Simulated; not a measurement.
# Y2, PBE: a self-consistent calculation at fixed positions

Program: an electronic-structure code (development build), plane waves with its own PAW datasets. The cell is a known structure type with other elements put in, then strained and with its atoms displaced. It was generated, and needn't be a real material.

## Input

Lengths are in Å, energies in eV and positions fractional. Keys for the starting density, mixing and convergence are left out.

```yaml
crystal:
  lattice:
    - [1.839663, 3.09251, 0.024959]
    - [-1.711902, 3.018748, 0.006603]
    - [0.028822, 0.028613, 5.52316]
  atoms:
    - { symbol: "Y", position: [0.32668, 0.297634, 0.237975] }
    - { symbol: "Y", position: [0.645528, 0.691555, 0.744624] }
kpoints:
  mp_grid: { grid: [6, 6, 3], shift: [0.5, 0.0, 0.5] }
magnetization:
  spin_polarized: false
scf:
  occupations: { method: gaussian, width: 0.1626 }
  lower_state_search: "off"
hamiltonian:
  pseudopotentials: { kind: paw }
  xc: pbe
basis:
  ecutwfc: 420
```

## Result

- Free energy: -7697.2315 eV per cell, -3848.6157 eV per atom (its zero depends on the PAW datasets)
- Energy extrapolated to zero smearing: -7697.2052 eV per cell
- Valence electrons: 22
- k-points at the start of the run: 54
- Spin: not polarised

Electrons near each atom are the smooth valence density's integral over a sphere (radii in Å: Y 1.40). The spheres may overlap, only waves up to 11 Å⁻¹ are summed, and the values aren't ionic charges.

| Atom | Electrons |
|---|---|
| Y 1 | 8.93 |
| Y 2 | 8.93 |

Long-wave Fourier components of the smooth valence density, as its integral over the cell times exp(-iG·r), in electrons:

| h k l | d, Å | Re | Im |
|---|---|---|---|
| 0 0 1 | 5.523 | 0.36 | 0.02 |
| 1 0 0 | 3.126 | -5.82 | -0.51 |
| 1 1 0 | 3.054 | -6.50 | -0.79 |
| 0 1 0 | 3.015 | -3.43 | -0.12 |
| 0 0 2 | 2.761 | -9.30 | -1.02 |
| 1 0 1 | 2.737 | -7.86 | -1.12 |
| 1 0 -1 | 2.704 | 7.62 | 0.25 |
| 1 1 1 | 2.684 | 6.90 | 1.23 |
| 1 1 -1 | 2.661 | -7.16 | -0.48 |
| 0 1 -1 | 2.650 | 8.38 | -0.17 |
| 0 1 1 | 2.642 | -8.44 | -0.75 |
| 1 0 2 | 2.084 | 3.17 | 0.63 |
| 1 1 2 | 2.058 | 3.94 | 0.93 |
| 1 0 -2 | 2.055 | 3.55 | -0.08 |

This state isn't known to be the ground state.
